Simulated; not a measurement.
# BiEr, a composed functional: a self-consistent calculation at fixed positions

Program: an electronic-structure code (development build), plane waves with its own PAW datasets. The cell matches entry 1539423 of the Crystallography Open Database, at 1.038 times its volume per atom.

## Input

Lengths are in Å, energies in eV and positions fractional. Keys for the starting density, mixing and convergence are left out.

```yaml
crystal:
  lattice:
    - [0.0, 3.13169253, 3.13169253]
    - [3.13169253, 0.0, 3.13169253]
    - [3.13169253, 3.13169253, 0.0]
  atoms:
    - { symbol: Bi, position: [0.0, 0.0, 0.0], spin: 0.0 }
    - { symbol: Er, position: [0.5, 0.5, 0.5], spin: 3.0 }
kpoints:
  mp_grid: { grid: [5, 5, 5], shift: [0, 0, 0] }
magnetization:
  spin_polarized: true
scf:
  occupations: { method: fermi_dirac }
hamiltonian:
  pseudopotentials: { kind: paw }
  xc: { exchange: pbe, correlation: pbe, exx: { coeff: 0.444 } }
basis:
  ecutwfc: 420
```

## Result

- Free energy: -24484.5754 eV per cell, -12242.2877 eV per atom (its zero depends on the PAW datasets)
- Energy extrapolated to zero smearing: -24484.5752 eV per cell
- Valence electrons: 37
- k-points at the start of the run: 10
- Spin: collinear
- Total spin moment of the cell: about 3.0 μB

Electrons near each atom are the smooth valence density's integral over a sphere (radii in Å: Bi 1.40, Er 1.40). The spheres may overlap, only waves up to 11 Å⁻¹ are summed, and the values aren't ionic charges. The spin moments are the program's own, from other spheres that don't overlap.

| Atom | Electrons | Spin moment, μB |
|---|---|---|
| Bi 1 | 13.15 | -0.03 |
| Er 2 | 19.64 | 3.04 |

Long-wave Fourier components of the smooth valence density, as its integral over the cell times exp(-iG·r), in electrons:

| h k l | d, Å | Re | Im |
|---|---|---|---|
| 0 0 1 | 3.616 | -6.33 | 0.00 |
| 0 1 0 | 3.616 | -6.34 | 0.00 |
| 1 0 0 | 3.616 | -6.34 | 0.00 |
| 1 1 1 | 3.616 | -6.34 | 0.00 |
| 0 1 1 | 3.132 | 22.9 | 0.00 |
| 1 0 1 | 3.132 | 22.9 | 0.00 |
| 1 1 0 | 3.132 | 22.9 | 0.00 |
| 0 1 -1 | 2.214 | 16.4 | 0.00 |
| 1 0 -1 | 2.214 | 16.4 | 0.00 |
| 1 1 2 | 2.214 | 16.4 | 0.00 |
| 1 2 1 | 2.214 | 16.4 | 0.00 |
| 1 -1 0 | 2.214 | 16.4 | 0.00 |
| 2 1 1 | 2.214 | 16.4 | 0.00 |
| 0 1 2 | 1.889 | -5.68 | 0.00 |

This state isn't known to be the ground state. An open f shell has many self-consistent states, and a run often ends in a higher one.
